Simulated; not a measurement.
# Cl8Au4, a composed functional: a self-consistent calculation at fixed positions

Program: an electronic-structure code (development build), plane waves with its own PAW datasets. The cell is a slab in vacuum. It was generated, and needn't be a real material.

## Input

Lengths are in Å, energies in eV and positions fractional. Keys for the starting density, mixing and convergence are left out.

```yaml
crystal:
  lattice:
    - [7.056739, 0.0, 0.0]
    - [0.379542, 7.103073, 0.0]
    - [0.0, 0.0, 17.782087]
  atoms:
    - { symbol: Cl, position: [0.056528, 0.146336, 0.312055] }
    - { symbol: Cl, position: [0.52863, 0.742156, 0.193779] }
    - { symbol: Au, position: [0.066861, 0.194914, 0.031695] }
    - { symbol: Au, position: [0.8198, 0.752896, 0.121348] }
    - { symbol: Cl, position: [0.631509, 0.184102, 0.298227] }
    - { symbol: Cl, position: [0.03032, 0.691201, 0.21688] }
    - { symbol: Cl, position: [0.312637, 0.175174, 0.133426] }
    - { symbol: Cl, position: [0.638228, 0.78775, 0.001712] }
    - { symbol: Cl, position: [0.822091, 0.26875, 0.100087] }
    - { symbol: Cl, position: [0.092958, 0.703431, 0.034674] }
    - { symbol: Au, position: [0.225512, 0.428207, 0.347122] }
    - { symbol: Au, position: [0.395008, 0.44893, 0.144958] }
kpoints:
  mp_grid: { grid: [3, 3, 1], shift: [0.0, 0.0, 0.0] }
magnetization:
  spin_polarized: false
scf:
  occupations: { method: gaussian, width: 0.2409 }
  lower_state_search: "off"
hamiltonian:
  pseudopotentials: { kind: paw }
  xc: { exchange: pbe, correlation: lda }
basis:
  ecutwfc: 420
```

## Result

- Free energy: -61750.3230 eV per cell, -5145.8603 eV per atom (its zero depends on the PAW datasets)
- Energy extrapolated to zero smearing: -61750.1860 eV per cell
- Valence electrons: 132
- k-points at the start of the run: 5
- Spin: not polarised

Electrons near each atom are the smooth valence density's integral over a sphere (radii in Å: Cl 1.28, Au 1.40). The spheres may overlap, only waves up to 11 Å⁻¹ are summed, and the values aren't ionic charges.

| Atom | Electrons |
|---|---|
| Cl 1 | 6.02 |
| Cl 2 | 6.16 |
| Au 3 | 17.76 |
| Au 4 | 17.72 |
| Cl 5 | 5.96 |
| Cl 6 | 6.21 |
| Cl 7 | 6.43 |
| Cl 8 | 6.10 |
| Cl 9 | 6.29 |
| Cl 10 | 6.09 |
| Au 11 | 17.49 |
| Au 12 | 17.91 |

Long-wave Fourier components of the smooth valence density, as its integral over the cell times exp(-iG·r), in electrons:

| h k l | d, Å | Re | Im |
|---|---|---|---|
| 0 0 1 | 17.782 | 55.4 | -83.4 |
| 0 0 2 | 8.891 | -0.47 | -39.1 |
| 0 1 0 | 7.103 | -20.1 | -10.3 |
| 1 0 0 | 7.047 | 15.1 | -15.1 |
| 0 1 1 | 6.596 | -3.88 | 26.8 |
| 0 1 -1 | 6.596 | 9.59 | -11.5 |
| 1 0 1 | 6.551 | -1.60 | 7.11 |
| 1 0 -1 | 6.551 | 22.4 | 11.3 |
| 0 0 3 | 5.927 | 9.28 | -31.6 |
| 0 1 2 | 5.550 | 26.9 | 0.61 |
| 0 1 -2 | 5.550 | -4.87 | -4.14 |
| 1 0 2 | 5.522 | 31.1 | 7.35 |
| 1 0 -2 | 5.522 | 1.43 | 1.59 |
| 1 1 0 | 5.142 | -17.6 | 16.5 |

This state isn't known to be the ground state.
